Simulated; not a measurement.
# F6KRb2Bi, PBE: a self-consistent calculation at fixed positions

Program: an electronic-structure code (development build), plane waves with its own PAW datasets. The cell is strained, with displaced atoms. It was generated, and needn't be a real material.

## Input

Lengths are in Å, energies in eV and positions fractional. Keys for the starting density, mixing and convergence are left out.

```yaml
crystal:
  lattice:
    - [-8.0e-06, 4.679372, 4.679368]
    - [4.679356, 2.0e-06, 4.679358]
    - [4.679359, 4.679366, -2.0e-06]
  atoms:
    - { symbol: F, position: [0.752576, 0.242052, 0.228106] }
    - { symbol: F, position: [0.213368, 0.756939, 0.249654] }
    - { symbol: F, position: [0.219146, 0.75391, 0.811727] }
    - { symbol: F, position: [0.786886, 0.227957, 0.771707] }
    - { symbol: F, position: [0.257836, 0.237963, 0.774955] }
    - { symbol: F, position: [0.710926, 0.782819, 0.260747] }
    - { symbol: K, position: [0.486638, 0.517864, 0.523554] }
    - { symbol: Rb, position: [0.275529, 0.250947, 0.255611] }
    - { symbol: Rb, position: [0.777019, 0.74634, 0.74921] }
    - { symbol: Bi, position: [0.988254, 0.007904, 0.009965] }
kpoints:
  mp_grid: { grid: [4, 4, 4], shift: [0.0, 0.0, 0.0] }
magnetization:
  spin_polarized: false
scf:
  occupations: { method: fermi_dirac, width: 0.0183 }
  lower_state_search: "off"
hamiltonian:
  pseudopotentials: { kind: paw }
  xc: pbe
basis:
  ecutwfc: 420
```

## Result

- Free energy: -25328.0264 eV per cell, -2532.8026 eV per atom (its zero depends on the PAW datasets)
- Energy extrapolated to zero smearing: -25328.0264 eV per cell
- Valence electrons: 84
- k-points at the start of the run: 36
- Spin: not polarised

Electrons near each atom are the smooth valence density's integral over a sphere (radii in Å: F 0.96, K 1.40, Rb 1.40, Bi 1.40). The spheres may overlap, only waves up to 11 Å⁻¹ are summed, and the values aren't ionic charges.

| Atom | Electrons |
|---|---|
| F 1 | 6.72 |
| F 2 | 6.71 |
| F 3 | 6.73 |
| F 4 | 6.74 |
| F 5 | 6.68 |
| F 6 | 6.69 |
| K 7 | 7.98 |
| Rb 8 | 7.43 |
| Rb 9 | 7.43 |
| Bi 10 | 12.89 |

Long-wave Fourier components of the smooth valence density, as its integral over the cell times exp(-iG·r), in electrons:

| h k l | d, Å | Re | Im |
|---|---|---|---|
| 1 0 0 | 5.403 | 6.93 | 0.13 |
| 0 0 1 | 5.403 | 9.15 | -0.27 |
| 1 1 1 | 5.403 | 9.57 | 0.64 |
| 0 1 0 | 5.403 | 7.82 | 0.19 |
| 1 0 1 | 4.679 | 18.7 | 2.10 |
| 1 1 0 | 4.679 | 18.1 | 3.52 |
| 0 1 1 | 4.679 | 18.4 | -4.04 |
| 2 1 1 | 3.309 | 12.6 | -2.56 |
| 1 0 -1 | 3.309 | 12.7 | -2.94 |
| 1 -1 0 | 3.309 | 11.7 | 1.99 |
| 1 1 2 | 3.309 | 12.9 | -4.08 |
| 0 1 -1 | 3.309 | 11.9 | 0.25 |
| 1 2 1 | 3.309 | 11.8 | -1.74 |
| 2 0 1 | 2.822 | -6.91 | 0.55 |

This state isn't known to be the ground state.
